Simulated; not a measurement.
# Te2Sn2, r2SCAN: a self-consistent calculation at fixed positions

Program: an electronic-structure code (development build), plane waves with its own PAW datasets. The cell is disordered. It was generated, and needn't be a real material.

## Input

Lengths are in Å, energies in eV and positions fractional. Keys for the starting density, mixing and convergence are left out.

```yaml
crystal:
  lattice:
    - [5.514026, 0.308892, -0.911983]
    - [0.493207, 4.842639, -0.691134]
    - [0.335663, -0.169055, 5.085397]
  atoms:
    - { symbol: Te, position: [0.235068, 0.136531, 0.246216] }
    - { symbol: Te, position: [0.790575, 0.685087, 0.22314] }
    - { symbol: Sn, position: [0.85714, 0.189221, 0.713192] }
    - { symbol: Sn, position: [0.31113, 0.54878, 0.824988] }
kpoints:
  mp_grid: { grid: [4, 4, 4], shift: [0.0, 0.0, 0.0] }
magnetization:
  spin_polarized: false
scf:
  occupations: { method: fermi_dirac }
  lower_state_search: "off"
hamiltonian:
  pseudopotentials: { kind: paw }
  xc: r2scan
basis:
  ecutwfc: 500
```

## Result

- Free energy: -26065.9888 eV per cell, -6516.4972 eV per atom (its zero depends on the PAW datasets)
- Energy extrapolated to zero smearing: -26065.9459 eV per cell
- Valence electrons: 60
- k-points at the start of the run: 36
- Spin: not polarised

Electrons near each atom are the smooth valence density's integral over a sphere (radii in Å: Te 1.40, Sn 1.40). The spheres may overlap, only waves up to 11 Å⁻¹ are summed, and the values aren't ionic charges.

| Atom | Electrons |
|---|---|
| Te 1 | 13.98 |
| Te 2 | 13.99 |
| Sn 3 | 11.99 |
| Sn 4 | 11.99 |

Long-wave Fourier components of the smooth valence density, as its integral over the cell times exp(-iG·r), in electrons:

| h k l | d, Å | Re | Im |
|---|---|---|---|
| 1 0 0 | 5.496 | 7.45 | -2.00 |
| 0 0 1 | 5.015 | 4.98 | -4.94 |
| 0 1 0 | 4.784 | -3.09 | -4.75 |
| 1 1 0 | 3.939 | -3.55 | -5.22 |
| 1 0 -1 | 3.845 | -2.69 | -3.06 |
| 0 1 -1 | 3.758 | -13.2 | 12.4 |
| 1 0 1 | 3.578 | -2.22 | -5.18 |
| 1 1 -1 | 3.404 | 11.4 | -27.3 |
| 1 -1 0 | 3.349 | 12.8 | 4.14 |
| 0 1 1 | 3.225 | 2.00 | -2.45 |
| 1 -1 1 | 2.869 | -21.7 | -16.7 |
| 1 1 1 | 2.862 | -12.1 | 29.3 |
| 2 0 0 | 2.748 | -23.0 | 15.0 |
| 1 -1 -1 | 2.708 | 25.3 | 17.4 |

This state isn't known to be the ground state.
